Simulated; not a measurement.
# Sc4As4, a composed functional: a self-consistent calculation at fixed positions

Program: an electronic-structure code (development build), plane waves with its own PAW datasets. The cell is strained, with displaced atoms. It was generated, and needn't be a real material.

## Input

Lengths are in Å, energies in eV and positions fractional. Keys for the starting density, mixing and convergence are left out.

```yaml
crystal:
  lattice:
    - [-2.609988, 5.913741, 2.833791]
    - [2.805429, -2.760463, 5.470208]
    - [2.849013, 3.021916, 0.108935]
  atoms:
    - { symbol: Sc, position: [0.996945, 0.99602, 0.021786] }
    - { symbol: Sc, position: [0.991892, 0.488455, 0.56571] }
    - { symbol: Sc, position: [0.495506, 0.767576, 0.697792] }
    - { symbol: Sc, position: [0.491167, 0.258526, 0.230781] }
    - { symbol: As, position: [0.243437, 0.384777, 0.887633] }
    - { symbol: As, position: [0.244594, 0.875949, 0.400031] }
    - { symbol: As, position: [0.732257, 0.110911, 0.68603] }
    - { symbol: As, position: [0.750886, 0.598778, 0.119363] }
kpoints:
  mp_grid: { grid: [3, 3, 5], shift: [0.0, 0.0, 0.5] }
magnetization:
  spin_polarized: false
scf:
  occupations: { method: fermi_dirac }
  lower_state_search: "off"
hamiltonian:
  pseudopotentials: { kind: paw }
  xc: { exchange: r2scan, correlation: pbe }
basis:
  ecutwfc: 500
```

## Result

- Free energy: -28030.3962 eV per cell, -3503.7995 eV per atom (its zero depends on the PAW datasets)
- Energy extrapolated to zero smearing: -28030.3865 eV per cell
- Valence electrons: 104
- k-points at the start of the run: 23
- Spin: not polarised

Electrons near each atom are the smooth valence density's integral over a sphere (radii in Å: Sc 1.40, As 1.40). The spheres may overlap, only waves up to 11 Å⁻¹ are summed, and the values aren't ionic charges.

| Atom | Electrons |
|---|---|
| Sc 1 | 9.29 |
| Sc 2 | 9.42 |
| Sc 3 | 9.38 |
| Sc 4 | 9.42 |
| As 5 | 14.26 |
| As 6 | 14.27 |
| As 7 | 14.30 |
| As 8 | 14.31 |

Long-wave Fourier components of the smooth valence density, as its integral over the cell times exp(-iG·r), in electrons:

| h k l | d, Å | Re | Im |
|---|---|---|---|
| 0 1 0 | 6.619 | -0.63 | -0.78 |
| 1 0 0 | 6.451 | -0.42 | -0.20 |
| 1 -1 0 | 5.125 | -2.78 | -1.02 |
| 1 1 0 | 4.239 | -0.64 | 0.09 |
| 1 0 1 | 4.038 | 0.32 | 5.75 |
| 0 0 1 | 3.854 | 2.46 | 5.21 |
| 1 -1 1 | 3.503 | -4.19 | -8.06 |
| 0 1 1 | 3.450 | -2.64 | -5.54 |
| 1 1 1 | 3.394 | -16.5 | 2.31 |
| 0 2 0 | 3.310 | 6.99 | 4.19 |
| 2 0 0 | 3.225 | -15.9 | -1.80 |
| 0 1 -1 | 3.223 | -16.3 | -7.86 |
| 1 -2 0 | 3.198 | -15.6 | 3.86 |
| 2 -1 0 | 3.141 | 2.71 | -1.86 |

This state isn't known to be the ground state.
